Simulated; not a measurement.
# Er2Rh4, PBE: a self-consistent calculation at fixed positions

Program: an electronic-structure code (development build), plane waves with its own PAW datasets. The cell is a known structure type with other elements put in, at an estimated volume. It was generated, and needn't be a real material.

## Input

Lengths are in Å, energies in eV and positions fractional. Keys for the starting density, mixing and convergence are left out.

```yaml
crystal:
  lattice:
    - [0.0, 3.70862139, 3.70862139]
    - [3.70862139, 0.0, 3.70862139]
    - [3.70862139, 3.70862139, 0.0]
  atoms:
    - { symbol: Er, position: [0.0, 0.0, 0.0], spin: 3, spin_axis: [0.74643, -0.01067, -0.66538] }
    - { symbol: Er, position: [0.25, 0.25, 0.25], spin: 3, spin_axis: [-0.32498, -0.72641, -0.60557] }
    - { symbol: Rh, position: [0.625, 0.625, 0.625], spin: 1, spin_axis: [0.23739, 0.04641, 0.97031] }
    - { symbol: Rh, position: [0.125, 0.625, 0.625], spin: 1, spin_axis: [-0.63296, 0.3649, 0.68279] }
    - { symbol: Rh, position: [0.625, 0.625, 0.125], spin: 1, spin_axis: [0.7619, 0.02011, 0.64739] }
    - { symbol: Rh, position: [0.625, 0.125, 0.625], spin: 1, spin_axis: [-0.06625, 0.96087, 0.26898] }
kpoints:
  mp_grid: { grid: [4, 4, 4], shift: [0.0, 0.0, 0.0] }
magnetization:
  noncollinear: true
  spin_orbit: false
scf:
  occupations: { method: fermi_dirac }
hamiltonian:
  pseudopotentials: { kind: paw }
  xc: pbe
basis:
  ecutwfc: 420
```

## Result

- Free energy: -49789.8161 eV per cell, -8298.3027 eV per atom (its zero depends on the PAW datasets)
- Energy extrapolated to zero smearing: -49789.6409 eV per cell
- Valence electrons: 112
- k-points at the start of the run: 64
- Spin: spinor wavefunctions
- Total spin moment of the cell: about (1.6, -2.6, -4.5) μB

Electrons near each atom are the smooth valence density's integral over a sphere (radii in Å: Er 1.40, Rh 1.40). The spheres may overlap, only waves up to 11 Å⁻¹ are summed, and the values aren't ionic charges. The spin moments are the program's own, under a smooth weight round each atom that overlaps its neighbours', so an atom can show some of a neighbour's spin and they needn't add up to the total.

| Atom | Electrons | Spin moment (x, y, z), μB |
|---|---|---|
| Er 1 | 20.05 | 0.72, -1.25, -2.14 |
| Er 2 | 20.05 | 0.74, -1.24, -2.13 |
| Rh 3 | 16.47 | 0.01, -0.02, -0.03 |
| Rh 4 | 16.47 | 0.01, -0.02, -0.03 |
| Rh 5 | 16.47 | 0.01, -0.02, -0.03 |
| Rh 6 | 16.47 | 0.01, -0.02, -0.03 |

Long-wave Fourier components of the smooth valence density, as its integral over the cell times exp(-iG·r), in electrons:

| h k l | d, Å | Re | Im |
|---|---|---|---|
| 0 0 1 | 4.282 | -1.54 | 1.54 |
| 0 1 0 | 4.282 | -1.54 | 1.54 |
| 1 0 0 | 4.282 | -1.54 | 1.54 |
| 1 1 1 | 4.282 | -1.54 | -1.54 |
| 0 1 -1 | 2.622 | 26.1 | 0.00 |
| 1 0 -1 | 2.622 | 26.1 | 0.00 |
| 1 1 2 | 2.622 | 26.1 | 0.00 |
| 1 2 1 | 2.622 | 26.1 | 0.00 |
| 1 -1 0 | 2.622 | 26.1 | 0.00 |
| 2 1 1 | 2.622 | 26.1 | 0.00 |
| 0 1 2 | 2.236 | 22.5 | 22.5 |
| 0 2 1 | 2.236 | 22.5 | 22.5 |
| 1 0 2 | 2.236 | 22.5 | 22.5 |
| 1 1 -1 | 2.236 | 22.5 | -22.5 |

This state isn't known to be the ground state. An open f shell has many self-consistent states, and a run often ends in a higher one.
